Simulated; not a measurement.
# Pd4Ca2, a composed functional: a self-consistent calculation at fixed positions

Program: an electronic-structure code (development build), plane waves with its own PAW datasets. The cell is strained, with displaced atoms. It was generated, and needn't be a real material.

## Input

Lengths are in Å, energies in eV and positions fractional. Keys for the starting density, mixing and convergence are left out.

```yaml
crystal:
  lattice:
    - [-2.241257, 6.437401, 4.959591]
    - [4.205499, -0.03758, -0.070552]
    - [2.166097, 2.031391, -4.844464]
  atoms:
    - { symbol: Pd, position: [0.365184, 0.276088, 0.869173], spin: 1.0 }
    - { symbol: Pd, position: [0.858722, 0.279055, 0.356804], spin: 1.0 }
    - { symbol: Pd, position: [0.122164, 0.746232, 0.63203], spin: 1.0 }
    - { symbol: Pd, position: [0.628613, 0.744924, 0.122826], spin: 1.0 }
    - { symbol: Ca, position: [0.006033, 0.997862, 0.013713], spin: 0.0 }
    - { symbol: Ca, position: [0.488705, 0.017013, 0.494477], spin: 0.0 }
kpoints:
  mp_grid: { grid: [1, 3, 2], shift: [0, 0, 0] }
magnetization:
  spin_polarized: true
scf:
  occupations: { method: fermi_dirac }
hamiltonian:
  pseudopotentials: { kind: paw }
  xc:
    exchange: pbe
    correlation: pbe
    exx: { coeff: 0.485, omega: 0.288 }
basis:
  ecutwfc: 420
```

## Result

The hybrid ran on the mesh above. Its free energy and density were then corrected to a 3×5×4 mesh, by adding the change that a PBE run showed between the two meshes.

- Free energy: -31549.2251 eV per cell, -5258.2042 eV per atom (its zero depends on the PAW datasets)
- Valence electrons: 92
- k-points at the start of the run: 4
- Spin: collinear, with every site's spin moment under 0.01 μB

Electrons near each atom are the smooth valence density's integral over a sphere (radii in Å: Pd 1.40, Ca 1.40). The spheres may overlap, only waves up to 11 Å⁻¹ are summed, and the values aren't ionic charges.

| Atom | Electrons |
|---|---|
| Pd 1 | 17.18 |
| Pd 2 | 17.18 |
| Pd 3 | 17.18 |
| Pd 4 | 17.18 |
| Ca 5 | 8.25 |
| Ca 6 | 8.25 |

Long-wave Fourier components of the smooth valence density, as its integral over the cell times exp(-iG·r), in electrons:

| h k l | d, Å | Re | Im |
|---|---|---|---|
| 1 0 0 | 7.833 | -0.02 | -0.03 |
| 0 0 1 | 5.063 | 1.54 | -1.08 |
| 1 0 -1 | 4.835 | -46.1 | 0.05 |
| 2 0 0 | 3.917 | 8.54 | 0.07 |
| 1 -1 -1 | 3.903 | 18.6 | 1.59 |
| 1 0 1 | 3.840 | 17.9 | 0.26 |
| 0 1 0 | 3.809 | 7.49 | -0.20 |
| 1 -1 0 | 3.691 | 0.14 | -2.66 |
| 0 1 1 | 3.683 | -1.26 | 0.12 |
| 2 0 -1 | 3.554 | -1.22 | -1.90 |
| 2 -1 -1 | 3.329 | -1.02 | 0.26 |
| 1 1 0 | 3.210 | -0.09 | 0.49 |
| 2 -1 0 | 3.008 | -34.7 | -6.14 |
| 1 1 1 | 2.957 | -35.3 | -0.49 |

This state isn't known to be the ground state.
